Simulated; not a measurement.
# Sr2Ir2O3, LDA: a self-consistent calculation at fixed positions

Program: an electronic-structure code (development build), plane waves with its own PAW datasets. The cell is a crystal's, with a point defect. It was generated, and needn't be a real material.

## Input

Lengths are in Å, energies in eV and positions fractional. Keys for the starting density, mixing and convergence are left out.

```yaml
crystal:
  lattice:
    - [3.719909, 0.048593, 0.114304]
    - [1.748941, -8.446357, 0.015432]
    - [-0.124965, -0.019965, -4.074565]
  atoms:
    - { symbol: Sr, position: [0.316993, 0.319919, 0.717957] }
    - { symbol: Sr, position: [0.712608, 0.663896, 0.280079] }
    - { symbol: Ir, position: [0.032377, 0.881471, 0.778161], spin: 1, spin_axis: [-0.18014, 0.78035, -0.59884] }
    - { symbol: Ir, position: [0.974652, 0.133492, 0.216882], spin: 1, spin_axis: [-0.69718, 0.20885, 0.6858] }
    - { symbol: O, position: [0.91851, 0.107511, 0.798091] }
    - { symbol: O, position: [0.059907, 0.899072, 0.240888] }
    - { symbol: O, position: [0.780867, 0.341754, 0.279552] }
kpoints:
  mp_grid: { grid: [5, 2, 5], shift: [0.0, 0.0, 0.0] }
magnetization:
  noncollinear: true
  spin_orbit: false
scf:
  occupations: { method: fermi_dirac }
hamiltonian:
  pseudopotentials: { kind: paw }
  xc: lda
total_charge: 1
basis:
  ecutwfc: 420
```

## Result

- Free energy: -31888.7124 eV per cell, -4555.5303 eV per atom (its zero depends on the PAW datasets)
- Energy extrapolated to zero smearing: -31888.6106 eV per cell
- Valence electrons: 71
- k-points at the start of the run: 26
- Spin: spinor wavefunctions, with every site's spin moment under 0.01 μB

Electrons near each atom are the smooth valence density's integral over a sphere (radii in Å: Sr 1.40, Ir 1.40, O 0.95). The spheres may overlap, only waves up to 11 Å⁻¹ are summed, and the values aren't ionic charges.

| Atom | Electrons |
|---|---|
| Sr 1 | 8.07 |
| Sr 2 | 8.00 |
| Ir 3 | 16.14 |
| Ir 4 | 16.88 |
| O 5 | 5.89 |
| O 6 | 5.70 |
| O 7 | 5.68 |

Long-wave Fourier components of the smooth valence density, as its integral over the cell times exp(-iG·r), in electrons:

| h k l | d, Å | Re | Im |
|---|---|---|---|
| 0 1 0 | 8.468 | 19.9 | -6.48 |
| 0 2 0 | 4.234 | -7.23 | 4.07 |
| 0 0 1 | 4.069 | 3.19 | -5.15 |
| 0 1 1 | 3.680 | 1.04 | 3.47 |
| 0 1 -1 | 3.655 | 11.0 | -3.98 |
| 1 0 0 | 3.647 | 28.5 | 5.24 |
| 1 1 0 | 3.608 | 23.7 | -3.87 |
| 1 -1 0 | 3.140 | 20.8 | -2.57 |
| 1 2 0 | 3.067 | 13.6 | -1.02 |
| 0 2 1 | 2.946 | -12.7 | 0.22 |
| 0 2 -1 | 2.921 | 15.7 | -4.29 |
| 0 3 0 | 2.823 | -3.88 | 2.49 |
| 1 0 -1 | 2.803 | -6.65 | 1.61 |
| 1 1 -1 | 2.780 | 22.4 | 1.94 |

This state isn't known to be the ground state.
